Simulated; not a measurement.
# K4F10Sb2, a composed functional: a self-consistent calculation at fixed positions

Program: an electronic-structure code (development build), plane waves with its own PAW datasets. The cell is a slab in vacuum. It was generated, and needn't be a real material.

## Input

Lengths are in Å, energies in eV and positions fractional. Keys for the starting density, mixing and convergence are left out.

```yaml
crystal:
  lattice:
    - [6.393194, 0.0, 0.0]
    - [0.068748, -6.671719, 0.0]
    - [0.0, 0.0, 21.93242985]
  atoms:
    - { symbol: K, position: [0.006383, 0.742052, 0.50390977] }
    - { symbol: K, position: [0.514236, 0.247867, 0.50727427] }
    - { symbol: F, position: [0.73372, 0.94463, 0.57839776] }
    - { symbol: F, position: [0.765179, 0.458498, 0.41264233] }
    - { symbol: F, position: [0.229631, 0.038982, 0.42523032] }
    - { symbol: F, position: [0.278694, 0.528576, 0.57976319] }
    - { symbol: F, position: [0.78651, 0.019439, 0.41880491] }
    - { symbol: F, position: [0.734703, 0.543809, 0.58841271] }
    - { symbol: F, position: [0.249662, 0.965658, 0.58565465] }
    - { symbol: F, position: [0.22154, 0.457652, 0.41613295] }
    - { symbol: F, position: [0.526908, 0.756859, 0.515556] }
    - { symbol: F, position: [0.012157, 0.246356, 0.4879233] }
    - { symbol: K, position: [0.992705, 0.251345, 0.61244604] }
    - { symbol: K, position: [0.498587, 0.731781, 0.38755396] }
    - { symbol: Sb, position: [0.500958, 0.731413, 0.60452757] }
    - { symbol: Sb, position: [0.000749, 0.261802, 0.40124381] }
kpoints:
  mp_grid: { grid: [3, 3, 1], shift: [0.5, 0.0, 0.0] }
magnetization:
  spin_polarized: false
scf:
  occupations: { method: gaussian, width: 0.07 }
  lower_state_search: "off"
hamiltonian:
  pseudopotentials: { kind: paw }
  xc: { exchange: r2scan, correlation: pbe }
efield:
  axis: 3
  dipole_correction: true
basis:
  ecutwfc: 500
```

## Result

- Free energy: -27280.2658 eV per cell, -1705.0166 eV per atom (its zero depends on the PAW datasets)
- Energy extrapolated to zero smearing: -27280.2658 eV per cell
- Valence electrons: 136
- k-points at the start of the run: 5
- Spin: not polarised

Electrons near each atom are the smooth valence density's integral over a sphere (radii in Å: K 1.40, F 0.96, Sb 1.40). The spheres may overlap, only waves up to 11 Å⁻¹ are summed, and the values aren't ionic charges.

| Atom | Electrons |
|---|---|
| K 1 | 7.81 |
| K 2 | 7.79 |
| F 3 | 6.75 |
| F 4 | 6.78 |
| F 5 | 6.75 |
| F 6 | 6.76 |
| F 7 | 6.74 |
| F 8 | 6.79 |
| F 9 | 6.72 |
| F 10 | 6.80 |
| F 11 | 6.78 |
| F 12 | 6.81 |
| K 13 | 7.83 |
| K 14 | 7.82 |
| Sb 15 | 13.22 |
| Sb 16 | 13.42 |

Long-wave Fourier components of the smooth valence density, as the integral over the cell of the density times exp(-iG·r), in electrons:

| h k l | d, Å | Re | Im |
|---|---|---|---|
| 0 0 1 | 21.932 | -117 | 1.35 |
| 0 0 2 | 10.966 | 69.8 | -1.95 |
| 0 0 3 | 7.311 | -12.6 | 1.59 |
| 0 1 0 | 6.672 | -2.88 | 0.72 |
| 1 0 0 | 6.393 | 1.88 | 1.24 |
| 0 1 1 | 6.383 | -11.2 | 0.04 |
| 0 1 -1 | 6.383 | 14.8 | -0.72 |
| 1 0 1 | 6.137 | -2.11 | -11.1 |
| 1 0 -1 | 6.137 | -1.73 | 9.21 |
| 0 1 2 | 5.700 | 23.0 | -0.93 |
| 0 1 -2 | 5.700 | -21.3 | -0.12 |
| 1 0 2 | 5.523 | 2.35 | 17.6 |
| 1 0 -2 | 5.523 | 1.41 | -17.2 |
| 0 0 4 | 5.483 | -32.8 | -0.71 |

This state isn't known to be the ground state.
